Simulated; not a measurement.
# Ca2Br2F2, PBEsol: a self-consistent calculation at fixed positions

Program: an electronic-structure code (development build), plane waves with its own PAW datasets. The cell is a known structure type with other elements put in, at an estimated volume. It was generated, and needn't be a real material.

## Input

Lengths are in Å, energies in eV and positions fractional. Keys for the starting density, mixing and convergence are left out.

```yaml
crystal:
  lattice:
    - [3.97377, 0.0, 0.0]
    - [0.0, 3.97377, 0.0]
    - [0.0, 0.0, 6.95767]
  atoms:
    - { symbol: Ca, position: [0.25, 0.25, 0.1962] }
    - { symbol: Ca, position: [0.75, 0.75, 0.8038] }
    - { symbol: Br, position: [0.25, 0.25, 0.6432] }
    - { symbol: Br, position: [0.75, 0.75, 0.3568] }
    - { symbol: F, position: [0.75, 0.25, 0.0] }
    - { symbol: F, position: [0.25, 0.75, 0.0] }
kpoints:
  mp_grid: { grid: [5, 5, 3], shift: [0.5, 0.5, 0.5] }
magnetization:
  spin_polarized: false
scf:
  occupations: { method: fermi_dirac }
  lower_state_search: "off"
hamiltonian:
  pseudopotentials: { kind: paw }
  xc: pbesol
basis:
  ecutwfc: 420
```

## Result

- Free energy: -10673.6628 eV per cell, -1778.9438 eV per atom (its zero depends on the PAW datasets)
- Energy extrapolated to zero smearing: -10673.6628 eV per cell
- Valence electrons: 48
- k-points at the start of the run: 12
- Spin: not polarised

Electrons near each atom are the smooth valence density's integral over a sphere (radii in Å: Ca 1.40, Br 1.40, F 0.96). The spheres may overlap, only waves up to 11 Å⁻¹ are summed, and the values aren't ionic charges.

| Atom | Electrons |
|---|---|
| Ca 1 | 8.42 |
| Ca 2 | 8.42 |
| Br 3 | 6.16 |
| Br 4 | 6.16 |
| F 5 | 6.70 |
| F 6 | 6.70 |

Long-wave Fourier components of the smooth valence density, as its integral over the cell times exp(-iG·r), in electrons:

| h k l | d, Å | Re | Im |
|---|---|---|---|
| 0 0 1 | 6.958 | 11.8 | 0.00 |
| 0 0 2 | 3.479 | 0.37 | 0.00 |
| 0 1 1 | 3.451 | -6.04 | 0.00 |
| 0 1 -1 | 3.451 | 6.04 | 0.00 |
| 1 0 1 | 3.451 | -6.04 | 0.00 |
| 1 0 -1 | 3.451 | 6.04 | 0.00 |
| 1 1 0 | 2.810 | -5.02 | 0.00 |
| 1 -1 0 | 2.810 | 5.02 | 0.00 |
| 0 1 2 | 2.618 | -10.4 | 0.00 |
| 0 1 -2 | 2.618 | 10.4 | 0.00 |
| 1 0 2 | 2.618 | -10.4 | 0.00 |
| 1 0 -2 | 2.618 | 10.4 | 0.00 |
| 1 1 1 | 2.605 | 9.48 | 0.00 |
| 1 1 -1 | 2.605 | 9.48 | 0.00 |

This state isn't known to be the ground state.
